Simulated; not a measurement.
# Rh3EuB, PBE: a self-consistent calculation at fixed positions

Program: an electronic-structure code (development build), plane waves with its own PAW datasets. The cell is strained, with displaced atoms. It was generated, and needn't be a real material.

## Input

Lengths are in Å, energies in eV and positions fractional. Keys for the starting density, mixing and convergence are left out.

```yaml
crystal:
  lattice:
    - [4.088205, 0.008658, 0.011734]
    - [0.008658, 4.078774, -0.004232]
    - [0.011734, -0.004232, 4.0534]
  atoms:
    - { symbol: Rh, position: [0.95913, 0.526818, 0.504368], spin: 1.0 }
    - { symbol: Rh, position: [0.503248, 0.013393, 0.501486], spin: -1.0 }
    - { symbol: Rh, position: [0.479381, 0.510206, 0.998288], spin: 1.0 }
    - { symbol: Eu, position: [0.968907, 0.986464, 0.035656], spin: -7.0 }
    - { symbol: B, position: [0.525444, 0.517137, 0.512433] }
kpoints:
  mp_grid: { grid: [5, 5, 5], shift: [0.5, 0.5, 0.0] }
magnetization:
  spin_polarized: true
scf:
  occupations: { method: methfessel_paxton, width: 0.1035 }
hamiltonian:
  pseudopotentials: { kind: paw }
  xc: pbe
basis:
  ecutwfc: 420
```

## Result

- Free energy: -28132.0263 eV per cell, -5626.4053 eV per atom (its zero depends on the PAW datasets)
- Energy extrapolated to zero smearing: -28132.0264 eV per cell
- Valence electrons: 71
- k-points at the start of the run: 63
- Spin: collinear
- Total spin moment of the cell: about -5.9 μB

Electrons near each atom are the smooth valence density's integral over a sphere (radii in Å: Rh 1.40, Eu 1.40, B 1.15). The spheres may overlap, only waves up to 11 Å⁻¹ are summed, and the values aren't ionic charges. The spin moments are the program's own, from other spheres that don't overlap.

| Atom | Electrons | Spin moment, μB |
|---|---|---|
| Rh 1 | 16.83 | 0.14 |
| Rh 2 | 16.70 | 0.17 |
| Rh 3 | 16.68 | 0.16 |
| Eu 4 | 15.13 | -6.28 |
| B 5 | 4.07 | 0.00 |

Long-wave Fourier components of the smooth valence density, as its integral over the cell times exp(-iG·r), in electrons:

| h k l | d, Å | Re | Im |
|---|---|---|---|
| 1 0 0 | 4.088 | -3.44 | 4.63 |
| 0 1 0 | 4.079 | -2.76 | 3.19 |
| 0 0 1 | 4.053 | -3.19 | -1.92 |
| 1 1 0 | 2.894 | -0.10 | 3.03 |
| 1 0 1 | 2.887 | 0.56 | -4.77 |
| 1 -1 0 | 2.881 | 0.93 | -2.05 |
| 0 1 -1 | 2.878 | -0.26 | 2.90 |
| 0 1 1 | 2.872 | -0.02 | -2.04 |
| 1 0 -1 | 2.870 | -0.11 | -0.61 |
| 1 1 1 | 2.358 | 31.6 | 0.98 |
| 1 -1 1 | 2.355 | 30.7 | 4.74 |
| 1 1 -1 | 2.352 | 30.5 | 4.39 |
| 1 -1 -1 | 2.342 | 30.0 | 8.17 |
| 2 0 0 | 2.044 | 25.6 | 6.98 |

This state isn't known to be the ground state.
